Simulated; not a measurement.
# Ba2S6Ti2, r2SCAN: a self-consistent calculation at fixed positions

Program: an electronic-structure code (development build), plane waves with its own PAW datasets. The cell matches entry 2310546 of the Crystallography Open Database, at 1.042 times its volume per atom.

## Input

Lengths are in Å, energies in eV and positions fractional. Keys for the starting density, mixing and convergence are left out.

```yaml
crystal:
  lattice:
    - [6.85087788, 0.0, 0.0]
    - [-3.42543894, 5.93303461, 0.0]
    - [0.0, 0.0, 5.85740935]
  atoms:
    - { symbol: Ba, position: [0.6667, 0.3333, 0.25] }
    - { symbol: Ba, position: [0.3334, 0.6667, 0.75] }
    - { symbol: S, position: [0.1667, 0.8333, 0.25] }
    - { symbol: S, position: [0.3334, 0.1667, 0.75] }
    - { symbol: S, position: [0.1667, 0.3334, 0.25] }
    - { symbol: S, position: [0.8333, 0.1667, 0.75] }
    - { symbol: S, position: [0.6666, 0.8333, 0.25] }
    - { symbol: S, position: [0.8333, 0.6666, 0.75] }
    - { symbol: Ti, position: [0.0, 0.0, 0.5] }
    - { symbol: Ti, position: [0.0, 0.0, 0.0] }
kpoints:
  mp_grid: { grid: [3, 3, 3], shift: [0.0, 0.0, 0.5] }
magnetization:
  spin_polarized: false
scf:
  occupations: { method: fermi_dirac }
  lower_state_search: "off"
hamiltonian:
  pseudopotentials: { kind: paw }
  xc: r2scan
basis:
  ecutwfc: 500
```

## Result

- Free energy: -22391.9050 eV per cell, -2239.1905 eV per atom (its zero depends on the PAW datasets)
- Energy extrapolated to zero smearing: -22391.8840 eV per cell
- Valence electrons: 80
- k-points at the start of the run: 8
- Spin: not polarised

Electrons near each atom are the smooth valence density's integral over a sphere (radii in Å: Ba 1.40, S 1.32, Ti 1.40). The spheres may overlap, only waves up to 11 Å⁻¹ are summed, and the values aren't ionic charges.

| Atom | Electrons |
|---|---|
| Ba 1 | 7.28 |
| Ba 2 | 7.28 |
| S 3 | 5.37 |
| S 4 | 5.37 |
| S 5 | 5.37 |
| S 6 | 5.37 |
| S 7 | 5.37 |
| S 8 | 5.37 |
| Ti 9 | 10.97 |
| Ti 10 | 10.97 |

Long-wave Fourier components of the smooth valence density, as its integral over the cell times exp(-iG·r), in electrons:

| h k l | d, Å | Re | Im |
|---|---|---|---|
| 0 1 0 | 5.933 | 18.2 | 0.00 |
| 1 0 0 | 5.933 | 18.2 | 0.00 |
| 1 -1 0 | 5.933 | 18.2 | 0.00 |
| 0 1 1 | 4.168 | -2.35 | 0.00 |
| 0 1 -1 | 4.168 | 2.35 | 0.00 |
| 1 0 1 | 4.168 | 2.35 | 0.00 |
| 1 0 -1 | 4.168 | -2.35 | 0.00 |
| 1 -1 1 | 4.168 | -2.35 | 0.00 |
| 1 -1 -1 | 4.168 | 2.35 | 0.00 |
| 1 1 0 | 3.425 | 17.5 | 0.00 |
| 1 -2 0 | 3.425 | 17.5 | 0.00 |
| 2 -1 0 | 3.425 | 17.5 | -0.01 |
| 0 2 0 | 2.966 | 3.12 | 0.00 |
| 2 0 0 | 2.966 | 3.12 | 0.00 |

This state isn't known to be the ground state.
